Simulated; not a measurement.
# O2K2S8, PBE: a self-consistent calculation at fixed positions

Program: an electronic-structure code (development build), plane waves with its own PAW datasets. The cell is a known structure type with other elements put in, then strained and with its atoms displaced. It was generated, and needn't be a real material.

## Input

Lengths are in Å, energies in eV and positions fractional. Keys for the starting density, mixing and convergence are left out.

```yaml
crystal:
  lattice:
    - [-0.07641, 6.254084, 0.104284]
    - [6.364275, -0.07641, 0.061252]
    - [3.083419, 2.98581, -6.001739]
  atoms:
    - { symbol: O, position: [0.505926, 0.995199, 0.996999] }
    - { symbol: O, position: [0.021234, 0.500917, 0.991251] }
    - { symbol: K, position: [0.236765, 0.259641, 0.509104] }
    - { symbol: K, position: [0.762599, 0.759927, 0.498483] }
    - { symbol: S, position: [0.75953, 0.270239, 0.790914] }
    - { symbol: S, position: [0.280485, 0.457799, 0.781191] }
    - { symbol: S, position: [0.464634, 0.950444, 0.763738] }
    - { symbol: S, position: [0.936502, 0.76635, 0.779596] }
    - { symbol: S, position: [0.720245, 0.546836, 0.231123] }
    - { symbol: S, position: [0.214639, 0.729968, 0.226745] }
    - { symbol: S, position: [0.05042, 0.226587, 0.236671] }
    - { symbol: S, position: [0.558569, 0.072744, 0.227029] }
kpoints:
  mp_grid: { grid: [3, 3, 3], shift: [0.0, 0.5, 0.0] }
magnetization:
  spin_polarized: false
scf:
  occupations: { method: methfessel_paxton, width: 0.1507 }
  lower_state_search: "off"
hamiltonian:
  pseudopotentials: { kind: paw }
  xc: pbe
basis:
  ecutwfc: 420
```

## Result

- Free energy: -11412.5280 eV per cell, -951.0440 eV per atom (its zero depends on the PAW datasets)
- Energy extrapolated to zero smearing: -11412.5283 eV per cell
- Valence electrons: 78
- k-points at the start of the run: 14
- Spin: not polarised

Electrons near each atom are the smooth valence density's integral over a sphere (radii in Å: O 0.95, K 1.40, S 1.32). The spheres may overlap, only waves up to 11 Å⁻¹ are summed, and the values aren't ionic charges.

| Atom | Electrons |
|---|---|
| O 1 | 5.53 |
| O 2 | 5.53 |
| K 3 | 8.02 |
| K 4 | 8.06 |
| S 5 | 5.05 |
| S 6 | 5.11 |
| S 7 | 5.04 |
| S 8 | 5.00 |
| S 9 | 4.93 |
| S 10 | 4.97 |
| S 11 | 5.00 |
| S 12 | 4.95 |

Long-wave Fourier components of the smooth valence density, as its integral over the cell times exp(-iG·r), in electrons:

| h k l | d, Å | Re | Im |
|---|---|---|---|
| 0 0 1 | 6.081 | 1.87 | 0.53 |
| 0 1 0 | 5.684 | -0.35 | -0.23 |
| 1 0 0 | 5.637 | 0.54 | 0.59 |
| 0 1 1 | 5.591 | -1.08 | -0.20 |
| 1 0 1 | 5.484 | -1.12 | -0.95 |
| 1 -1 0 | 4.515 | -5.47 | 1.31 |
| 1 1 1 | 4.404 | -4.89 | -0.84 |
| 1 -1 -1 | 3.643 | -21.4 | -0.03 |
| 1 1 0 | 3.633 | -21.8 | 2.58 |
| 1 -1 1 | 3.607 | -22.8 | -0.03 |
| 1 1 2 | 3.505 | -21.4 | 1.05 |
| 1 0 -1 | 3.455 | -0.96 | 0.50 |
| 0 1 -1 | 3.451 | -0.03 | 0.09 |
| 0 1 2 | 3.388 | 0.04 | -0.73 |

This state isn't known to be the ground state.
